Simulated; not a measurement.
# Co4B4, HSE06: a self-consistent calculation at fixed positions

Program: an electronic-structure code (development build), plane waves with its own PAW datasets. The cell is strained, with displaced atoms. It was generated, and needn't be a real material.

## Input

Lengths are in Å, energies in eV and positions fractional. Keys for the starting density, mixing and convergence are left out.

```yaml
crystal:
  lattice:
    - [3.831677, 0.041773, -0.07284]
    - [0.055475, 5.048484, 0.014173]
    - [-0.061014, 0.008939, 3.187602]
  atoms:
    - { symbol: Co, position: [0.082846, 0.145853, 0.25748] }
    - { symbol: Co, position: [0.877945, 0.824687, 0.745791] }
    - { symbol: Co, position: [0.650145, 0.320733, 0.745808] }
    - { symbol: Co, position: [0.378004, 0.643955, 0.204371] }
    - { symbol: B, position: [0.635932, 0.037095, 0.243555] }
    - { symbol: B, position: [0.341601, 0.972184, 0.735065] }
    - { symbol: B, position: [0.128508, 0.48527, 0.74987] }
    - { symbol: B, position: [0.867374, 0.54978, 0.317462] }
kpoints:
  mp_grid: { grid: [3, 2, 4], shift: [0, 0, 0] }
magnetization:
  spin_polarized: false
scf:
  occupations: { method: fermi_dirac, width: 0.0318 }
hamiltonian:
  pseudopotentials: { kind: paw }
  xc: hse06
basis:
  ecutwfc: 420
```

## Result

The hybrid ran on the mesh above. Its free energy and density were then corrected to a 5×4×6 mesh, by adding the change that a PBE run showed between the two meshes.

- Free energy: -21119.5594 eV per cell, -2639.9449 eV per atom (its zero depends on the PAW datasets)
- Valence electrons: 80
- k-points at the start of the run: 14
- Spin: not polarised

Electrons near each atom are the smooth valence density's integral over a sphere (radii in Å: Co 1.39, B 1.15). The spheres may overlap, only waves up to 11 Å⁻¹ are summed, and the values aren't ionic charges.

| Atom | Electrons |
|---|---|
| Co 1 | 17.86 |
| Co 2 | 18.04 |
| Co 3 | 17.74 |
| Co 4 | 17.80 |
| B 5 | 3.36 |
| B 6 | 3.22 |
| B 7 | 3.45 |
| B 8 | 3.45 |

Long-wave Fourier components of the smooth valence density, as the integral over the cell of the density times exp(-iG·r), in electrons:

| h k l | d, Å | Re | Im |
|---|---|---|---|
| 0 1 0 | 5.048 | 0.20 | 0.08 |
| 1 0 0 | 3.829 | 4.30 | 4.29 |
| 0 0 1 | 3.186 | 1.66 | 0.67 |
| 1 1 0 | 3.083 | 19.9 | 0.32 |
| 1 -1 0 | 3.019 | 13.0 | 1.83 |
| 0 1 1 | 2.702 | -2.46 | 2.87 |
| 0 1 -1 | 2.687 | -1.67 | 3.01 |
| 0 2 0 | 2.524 | -16.0 | -4.66 |
| 1 0 -1 | 2.496 | 24.3 | -2.39 |
| 1 0 1 | 2.404 | -29.9 | -2.85 |
| 1 1 -1 | 2.246 | 26.3 | 4.16 |
| 1 -1 -1 | 2.229 | -27.3 | 7.41 |
| 1 1 1 | 2.186 | -19.9 | -4.03 |
| 1 -1 1 | 2.155 | 25.1 | -0.40 |

This state isn't known to be the ground state. Spin polarisation was switched off, and a magnetic state may lie much lower.
